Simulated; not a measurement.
# ZrFe2AsTl, r2SCAN: a self-consistent calculation at fixed positions

Program: an electronic-structure code (development build), plane waves with its own PAW datasets. The cell is a crystal's, with a point defect. It was generated, and needn't be a real material.

## Input

Lengths are in Å, energies in eV and positions fractional. Keys for the starting density, mixing and convergence are left out.

```yaml
crystal:
  lattice:
    - [-0.033405, 3.851961, 0.0111]
    - [3.837151, -0.033405, 0.035459]
    - [1.846842, 1.892052, -6.008893]
  atoms:
    - { symbol: Zr, position: [0.008131, 0.989576, 0.010134] }
    - { symbol: Fe, position: [0.237609, 0.744311, 0.492009] }
    - { symbol: Fe, position: [0.738984, 0.237077, 0.497254] }
    - { symbol: As, position: [0.36522, 0.380951, 0.28309] }
    - { symbol: Tl, position: [0.652445, 0.630656, 0.735676] }
kpoints:
  mp_grid: { grid: [5, 5, 3], shift: [0.0, 0.5, 0.0] }
magnetization:
  spin_polarized: false
scf:
  occupations: { method: fermi_dirac }
  lower_state_search: "off"
hamiltonian:
  pseudopotentials: { kind: paw }
  xc: r2scan
basis:
  ecutwfc: 500
```

## Result

- Free energy: -29486.9084 eV per cell, -5897.3817 eV per atom (its zero depends on the PAW datasets)
- Energy extrapolated to zero smearing: -29486.7935 eV per cell
- Valence electrons: 72
- k-points at the start of the run: 38
- Spin: not polarised

Electrons near each atom are the smooth valence density's integral over a sphere (radii in Å: Zr 1.40, Fe 1.40, As 1.40, Tl 1.40). The spheres may overlap, only waves up to 11 Å⁻¹ are summed, and the values aren't ionic charges.

| Atom | Electrons |
|---|---|
| Zr 1 | 9.69 |
| Fe 2 | 16.19 |
| Fe 3 | 16.13 |
| As 4 | 14.54 |
| Tl 5 | 11.83 |

Long-wave Fourier components of the smooth valence density, as its integral over the cell times exp(-iG·r), in electrons:

| h k l | d, Å | Re | Im |
|---|---|---|---|
| 0 0 1 | 6.031 | -23.3 | -3.79 |
| 0 1 0 | 3.675 | -6.30 | -1.06 |
| 1 0 0 | 3.675 | -5.06 | -1.99 |
| 1 0 1 | 3.663 | -6.55 | 2.78 |
| 0 1 1 | 3.636 | -4.39 | 3.47 |
| 0 0 2 | 3.016 | 12.7 | 3.71 |
| 0 1 -1 | 2.801 | 17.3 | -0.94 |
| 1 0 -1 | 2.790 | 19.4 | -1.45 |
| 1 0 2 | 2.773 | 19.1 | -1.29 |
| 0 1 2 | 2.750 | 18.9 | -1.01 |
| 1 -1 0 | 2.742 | -1.05 | -0.85 |
| 1 1 1 | 2.695 | -0.96 | -6.27 |
| 1 -1 1 | 2.505 | 24.1 | -3.08 |
| 1 -1 -1 | 2.488 | 20.9 | 2.41 |

This state isn't known to be the ground state.
